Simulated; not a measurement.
# CuCrS2, LDA +U: a self-consistent calculation at fixed positions

Program: an electronic-structure code (development build), plane waves with its own PAW datasets. The cell is strained, with displaced atoms. It was generated, and needn't be a real material.

## Input

Lengths are in Å, energies in eV and positions fractional. Keys for the starting density, mixing and convergence are left out.

```yaml
crystal:
  lattice:
    - [1.803968, 3.08431, 0.03494]
    - [-1.732106, 3.04282, 0.037417]
    - [-0.02838, -1.967731, 6.234006]
  atoms:
    - { symbol: Cu, position: [0.179582, 0.110209, 0.453397], spin: 1.0 }
    - { symbol: Cr, position: [0.033484, 0.933567, 0.962996], spin: 3.0 }
    - { symbol: S, position: [0.228289, 0.318947, 0.772668] }
    - { symbol: S, position: [0.688353, 0.757879, 0.195977] }
kpoints:
  mp_grid: { grid: [6, 6, 3], shift: [0.5, 0.0, 0.0] }
magnetization:
  spin_polarized: true
scf:
  occupations: { method: cold, width: 0.2027 }
hamiltonian:
  pseudopotentials: { kind: paw }
  xc: lda
  hubbard:
    projectors: all-electron-ortho-atomic
    sites:
      - { species: Cr, l: d, u_eff: 3.51 }
      - { species: Cu, l: d, u_eff: 5.05 }
      - { species: S, l: p, u_eff: 0.0 }
    v: [{ species: [Cr, S], l: [d, p], v: 0.29, r_cut: 2.479 }]
basis:
  ecutwfc: 420
```

## Result

- Free energy: -11616.0482 eV per cell, -2904.0120 eV per atom (its zero depends on the PAW datasets)
- Energy extrapolated to zero smearing: -11616.0487 eV per cell
- Valence electrons: 45
- k-points at the start of the run: 54
- Spin: collinear
- Total spin moment of the cell: about 3.0 μB

Electrons near each atom are the smooth valence density's integral over a sphere (radii in Å: Cu 1.40, Cr 1.40, S 1.32). The spheres may overlap, only waves up to 11 Å⁻¹ are summed, and the values aren't ionic charges. The spin moments are the program's own, from other spheres that don't overlap.

| Atom | Electrons | Spin moment, μB |
|---|---|---|
| Cu 1 | 18.67 | -0.03 |
| Cr 2 | 13.56 | 2.63 |
| S 3 | 5.76 | -0.10 |
| S 4 | 5.37 | -0.10 |

Long-wave Fourier components of the smooth valence density, as the integral over the cell of the density times exp(-iG·r), in electrons:

| h k l | d, Å | Re | Im |
|---|---|---|---|
| 0 0 1 | 6.257 | -2.43 | -1.99 |
| 0 0 2 | 3.128 | 16.1 | 11.5 |
| 1 0 0 | 3.057 | 14.8 | -15.4 |
| 1 1 -1 | 3.011 | 17.3 | 12.2 |
| 0 1 0 | 2.999 | 18.7 | -5.31 |
| 1 1 0 | 2.932 | 0.64 | -12.2 |
| 1 0 -1 | 2.929 | 1.20 | 9.44 |
| 0 1 -1 | 2.873 | -3.54 | 15.2 |
| 1 0 1 | 2.595 | 2.74 | 11.5 |
| 0 1 1 | 2.562 | -2.43 | 9.86 |
| 1 1 -2 | 2.537 | 1.66 | -11.8 |
| 1 1 1 | 2.401 | 4.93 | 16.1 |
| 1 0 -2 | 2.375 | 3.15 | -17.8 |
| 0 1 -2 | 2.343 | 10.7 | -12.2 |

This state isn't known to be the ground state.
